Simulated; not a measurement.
# Se4SnNiCu2, r2SCAN: a self-consistent calculation at fixed positions

Program: an electronic-structure code (development build), plane waves with its own PAW datasets. The cell is a known structure type with other elements put in, at an estimated volume. It was generated, and needn't be a real material.

## Input

Lengths are in Å, energies in eV and positions fractional. Keys for the starting density, mixing and convergence are left out.

```yaml
crystal:
  lattice:
    - [0.0, 5.656612, 0.0]
    - [5.656612, 0.0, 0.0]
    - [2.828306, 2.828306, -5.528861]
  atoms:
    - { symbol: Se, position: [0.39975, 0.39975, 0.7247] }
    - { symbol: Se, position: [0.60025, 0.12445, 0.2753] }
    - { symbol: Se, position: [0.87555, 0.87555, 0.7247] }
    - { symbol: Se, position: [0.12445, 0.60025, 0.2753] }
    - { symbol: Sn, position: [0.5, 0.5, 0.0] }
    - { symbol: Ni, position: [0.0, 0.0, 0.0] }
    - { symbol: Cu, position: [0.75, 0.25, 0.5] }
    - { symbol: Cu, position: [0.25, 0.75, 0.5] }
kpoints:
  mp_grid: { grid: [4, 4, 3], shift: [0.0, 0.0, 0.0] }
magnetization:
  spin_polarized: false
scf:
  occupations: { method: fermi_dirac }
  lower_state_search: "off"
hamiltonian:
  pseudopotentials: { kind: paw }
  xc: r2scan
basis:
  ecutwfc: 500
```

## Result

- Free energy: -47060.0944 eV per cell, -5882.5118 eV per atom (its zero depends on the PAW datasets)
- Energy extrapolated to zero smearing: -47059.9735 eV per cell
- Valence electrons: 134
- k-points at the start of the run: 17
- Spin: not polarised

Electrons near each atom are the smooth valence density's integral over a sphere (radii in Å: Se 1.40, Sn 1.40, Ni 1.38, Cu 1.40). The spheres may overlap, only waves up to 11 Å⁻¹ are summed, and the values aren't ionic charges.

| Atom | Electrons |
|---|---|
| Se 1 | 15.23 |
| Se 2 | 15.23 |
| Se 3 | 15.23 |
| Se 4 | 15.23 |
| Sn 5 | 12.48 |
| Ni 6 | 17.16 |
| Cu 7 | 18.70 |
| Cu 8 | 18.70 |

Long-wave Fourier components of the smooth valence density, as its integral over the cell times exp(-iG·r), in electrons:

| h k l | d, Å | Re | Im |
|---|---|---|---|
| 0 0 1 | 5.529 | -15.8 | 0.00 |
| 0 1 0 | 5.036 | 2.33 | 0.00 |
| 0 1 1 | 5.036 | 2.33 | 0.00 |
| 1 0 0 | 5.036 | 2.33 | 0.00 |
| 1 0 1 | 5.036 | 2.33 | 0.00 |
| 1 1 1 | 4.000 | -7.05 | 0.00 |
| 1 -1 0 | 4.000 | -7.05 | 0.00 |
| 1 1 0 | 3.241 | 52.7 | 44.9 |
| 1 1 2 | 3.241 | 52.7 | -44.9 |
| 1 -1 1 | 3.241 | 52.7 | 44.9 |
| 1 -1 -1 | 3.241 | 52.7 | -44.9 |
| 0 1 2 | 3.088 | 8.42 | 0.00 |
| 0 1 -1 | 3.088 | 8.42 | 0.00 |
| 1 0 2 | 3.088 | 8.42 | 0.00 |

This state isn't known to be the ground state.
